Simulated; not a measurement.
# O3TiLa, HSE06: a self-consistent calculation at fixed positions

Program: an electronic-structure code (development build), plane waves with its own PAW datasets. The cell is strained, with displaced atoms. It was generated, and needn't be a real material.

## Input

Lengths are in Å, energies in eV and positions fractional. Keys for the starting density, mixing and convergence are left out.

```yaml
crystal:
  lattice:
    - [3.938553, -0.006423, 0.00023]
    - [-0.006423, 3.928749, -0.000309]
    - [0.00023, -0.000309, 3.947524]
  atoms:
    - { symbol: O, position: [0.47518, 0.555074, 0.009713], spin: 0.0 }
    - { symbol: O, position: [0.961548, 0.523057, 0.499559], spin: 0.0 }
    - { symbol: O, position: [0.453758, 0.01679, 0.492565], spin: 0.0 }
    - { symbol: Ti, position: [0.493207, 0.508722, 0.491596], spin: 1.0 }
    - { symbol: La, position: [0.975291, 0.963797, 0.029045], spin: 0.0 }
kpoints:
  mp_grid: { grid: [5, 5, 5], shift: [0, 0, 0] }
magnetization:
  spin_polarized: true
scf:
  occupations: { method: gaussian, width: 0.0983 }
hamiltonian:
  pseudopotentials: { kind: paw }
  xc: hse06
basis:
  ecutwfc: 420
```

## Result

- Free energy: -10463.6690 eV per cell, -2092.7338 eV per atom (its zero depends on the PAW datasets)
- Energy extrapolated to zero smearing: -10463.6681 eV per cell
- Valence electrons: 41
- k-points at the start of the run: 63
- Spin: collinear
- Total spin moment of the cell: about 1.0 μB

Electrons near each atom are the smooth valence density's integral over a sphere (radii in Å: O 0.95, Ti 1.40, La 1.40). The spheres may overlap, only waves up to 11 Å⁻¹ are summed, and the values aren't ionic charges. The spin moments are the program's own, from other spheres that don't overlap.

| Atom | Electrons | Spin moment, μB |
|---|---|---|
| O 1 | 5.80 | 0.02 |
| O 2 | 5.81 | 0.00 |
| O 3 | 5.79 | 0.00 |
| Ti 4 | 12.19 | 0.57 |
| La 5 | 8.08 | 0.04 |

Long-wave Fourier components of the smooth valence density, as its integral over the cell times exp(-iG·r), in electrons:

| h k l | d, Å | Re | Im |
|---|---|---|---|
| 0 0 1 | 3.947 | -8.16 | -2.11 |
| 1 0 0 | 3.938 | -8.06 | -0.54 |
| 0 1 0 | 3.929 | -7.89 | 3.79 |
| 1 0 1 | 2.788 | 5.90 | 0.53 |
| 1 0 -1 | 2.788 | 5.84 | 0.16 |
| 1 -1 0 | 2.786 | 6.18 | -0.81 |
| 0 1 -1 | 2.785 | 5.78 | 1.93 |
| 0 1 1 | 2.784 | 6.33 | 1.52 |
| 1 1 0 | 2.777 | 5.63 | -0.83 |
| 1 -1 1 | 2.276 | 6.35 | 3.09 |
| 1 -1 -1 | 2.276 | 6.28 | 4.53 |
| 1 1 -1 | 2.271 | 7.03 | 1.91 |
| 1 1 1 | 2.271 | 7.09 | 0.49 |
| 0 0 2 | 1.974 | 14.8 | -0.05 |

This state isn't known to be the ground state. A hybrid can settle in a wrong state on a partly filled d or f shell, so these values are doubtful.
